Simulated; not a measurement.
# C6BOH9Cl2, r2SCAN: a self-consistent calculation at fixed positions

Program: an electronic-structure code (development build), plane waves with its own PAW datasets. The system is an isolated atom, molecule or cluster in a periodic box.

## Input

Lengths are in Å, energies in eV and positions fractional. Keys for the starting density, mixing and convergence are left out.

```yaml
crystal:
  lattice:
    - [14.390749, 0.0, 0.0]
    - [0.0, 12.643791, 0.0]
    - [0.0, 0.0, 14.916866]
  atoms:
    - { symbol: C, position: [0.462625273, 0.466127117, 0.645405416] }
    - { symbol: B, position: [0.393478713, 0.559079758, 0.673420189] }
    - { symbol: C, position: [0.464323198, 0.420447505, 0.56878194] }
    - { symbol: C, position: [0.392425297, 0.455525859, 0.49505134] }
    - { symbol: O, position: [0.407795678, 0.401208721, 0.416555731] }
    - { symbol: C, position: [0.472955257, 0.447264588, 0.355929197] }
    - { symbol: C, position: [0.561899602, 0.477773105, 0.402888624] }
    - { symbol: C, position: [0.575989374, 0.565061711, 0.449265862] }
    - { symbol: H, position: [0.513359333, 0.438136403, 0.695948368] }
    - { symbol: H, position: [0.315167593, 0.542089907, 0.676441967] }
    - { symbol: H, position: [0.41860826, 0.64128658, 0.689067412] }
    - { symbol: H, position: [0.509376365, 0.35871342, 0.552626567] }
    - { symbol: H, position: [0.400844646, 0.54118972, 0.485113136] }
    - { symbol: H, position: [0.326407563, 0.446186395, 0.518410191] }
    - { symbol: Cl, position: [0.423080372, 0.560302722, 0.304051632] }
    - { symbol: H, position: [0.488530204, 0.394449596, 0.304669703] }
    - { symbol: H, position: [0.62094031, 0.422028308, 0.396213891] }
    - { symbol: Cl, position: [0.684832407, 0.590599816, 0.499954293] }
    - { symbol: H, position: [0.519674616, 0.61960508, 0.454460392] }
kpoints:
  mp_grid: { grid: [1, 1, 1], shift: [0.0, 0.0, 0.0] }
magnetization:
  spin_polarized: false
scf:
  occupations: { method: fixed }
  lower_state_search: "off"
hamiltonian:
  pseudopotentials: { kind: paw }
  xc: r2scan
basis:
  ecutwfc: 500
```

## Result

- Free energy: -4543.0920 eV per cell, -239.1101 eV per atom (its zero depends on the PAW datasets)
- Valence electrons: 56
- k-points at the start of the run: 1
- Spin: not polarised

Electrons near each atom are the smooth valence density's integral over a sphere (radii in Å: C 1.06, B 1.15, O 0.95, H 0.66, Cl 1.28). The spheres may overlap, only waves up to 11 Å⁻¹ are summed, and the values aren't ionic charges.

| Atom | Electrons |
|---|---|
| C 1 | 4.66 |
| B 2 | 3.37 |
| C 3 | 4.73 |
| C 4 | 4.93 |
| O 5 | 6.02 |
| C 6 | 4.72 |
| C 7 | 4.68 |
| C 8 | 4.52 |
| H 9 | 0.84 |
| H 10 | 0.84 |
| H 11 | 0.86 |
| H 12 | 0.94 |
| H 13 | 0.89 |
| H 14 | 0.98 |
| Cl 15 | 6.38 |
| H 16 | 0.96 |
| H 17 | 0.85 |
| Cl 18 | 6.33 |
| H 19 | 0.90 |

Long-wave Fourier components of the smooth valence density, as its integral over the cell times exp(-iG·r), in electrons:

| h k l | d, Å | Re | Im |
|---|---|---|---|
| 0 0 1 | 14.917 | -40.7 | -7.47 |
| 1 0 0 | 14.391 | -44.5 | -5.56 |
| 0 1 0 | 12.644 | -48.6 | -0.78 |
| 1 0 1 | 10.357 | 31.9 | 7.92 |
| 1 0 -1 | 10.357 | 31.1 | -5.81 |
| 0 1 1 | 9.645 | 34.6 | 8.16 |
| 0 1 -1 | 9.645 | 35.8 | -5.09 |
| 1 1 0 | 9.498 | 34.1 | 7.93 |
| 1 -1 0 | 9.498 | 43.4 | 2.45 |
| 1 1 1 | 8.012 | -22.1 | -9.61 |
| 1 1 -1 | 8.012 | -21.5 | 0.96 |
| 1 -1 1 | 8.012 | -33.6 | -5.16 |
| 1 -1 -1 | 8.012 | -32.3 | 8.77 |
| 0 0 2 | 7.458 | 11.9 | 9.03 |

This state isn't known to be the ground state.
